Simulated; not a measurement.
# Eu4Si2Ho2, r2SCAN: a self-consistent calculation at fixed positions

Program: an electronic-structure code (development build), plane waves with its own PAW datasets. The cell is a known structure type with other elements put in, at an estimated volume. It was generated, and needn't be a real material.

## Input

Lengths are in Å, energies in eV and positions fractional. Keys for the starting density, mixing and convergence are left out.

```yaml
crystal:
  lattice:
    - [5.37290403, 0.0, 0.0]
    - [0.0, 7.65128683, 0.0]
    - [0.0, 0.0, 7.08452462]
  atoms:
    - { symbol: Eu, position: [0.0, 0.25, 0.598], spin: 7.0 }
    - { symbol: Eu, position: [0.0, 0.75, 0.598], spin: 7.0 }
    - { symbol: Eu, position: [0.5, 0.25, 0.402], spin: 7.0 }
    - { symbol: Eu, position: [0.5, 0.75, 0.402], spin: 7.0 }
    - { symbol: Si, position: [0.0, 0.5, 0.302] }
    - { symbol: Si, position: [0.5, 0.0, 0.698] }
    - { symbol: Ho, position: [0.0, 0.0, 0.098], spin: 4.0 }
    - { symbol: Ho, position: [0.5, 0.5, 0.902], spin: 4.0 }
kpoints:
  mp_grid: { grid: [4, 3, 3], shift: [0.0, 0.5, 0.5] }
magnetization:
  spin_polarized: true
scf:
  occupations: { method: gaussian, width: 0.0372 }
hamiltonian:
  pseudopotentials: { kind: paw }
  xc: r2scan
basis:
  ecutwfc: 500
```

## Result

- Free energy: -59061.9560 eV per cell, -7382.7445 eV per atom (its zero depends on the PAW datasets)
- Energy extrapolated to zero smearing: -59061.9461 eV per cell
- Valence electrons: 118
- k-points at the start of the run: 19 (the crystal's symmetry wasn't imposed)
- Spin: collinear
- Total spin moment of the cell: about 38.0 μB

Electrons near each atom are the smooth valence density's integral over a sphere (radii in Å: Eu 1.40, Si 1.40, Ho 1.40). The spheres may overlap, only waves up to 11 Å⁻¹ are summed, and the values aren't ionic charges. The spin moments are the program's own, from other spheres that don't overlap.

| Atom | Electrons | Spin moment, μB |
|---|---|---|
| Eu 1 | 14.92 | 6.89 |
| Eu 2 | 14.92 | 6.89 |
| Eu 3 | 14.92 | 6.89 |
| Eu 4 | 14.92 | 6.89 |
| Si 5 | 3.06 | -0.10 |
| Si 6 | 3.06 | -0.10 |
| Ho 7 | 18.72 | 3.70 |
| Ho 8 | 18.72 | 3.70 |

Long-wave Fourier components of the smooth valence density, as its integral over the cell times exp(-iG·r), in electrons:

| h k l | d, Å | Re | Im |
|---|---|---|---|
| 0 0 1 | 7.085 | -20.3 | 0.00 |
| 0 1 1 | 5.198 | 0.00 | -15.0 |
| 0 1 -1 | 5.198 | 0.00 | 15.0 |
| 1 1 0 | 4.397 | 28.2 | 0.00 |
| 1 -1 0 | 4.397 | 28.2 | 0.00 |
| 1 0 1 | 4.281 | 0.00 | 5.41 |
| 1 0 -1 | 4.281 | 0.00 | -5.41 |
| 0 2 0 | 3.826 | -11.6 | 0.00 |
| 1 1 1 | 3.736 | 26.1 | 0.00 |
| 1 1 -1 | 3.736 | 26.1 | 0.00 |
| 1 -1 1 | 3.736 | 26.1 | 0.00 |
| 1 -1 -1 | 3.736 | 26.1 | 0.00 |
| 0 0 2 | 3.542 | 22.2 | 0.00 |
| 0 2 1 | 3.366 | 57.5 | 0.00 |

This state isn't known to be the ground state. An open f shell has many self-consistent states, and a run often ends in a higher one.
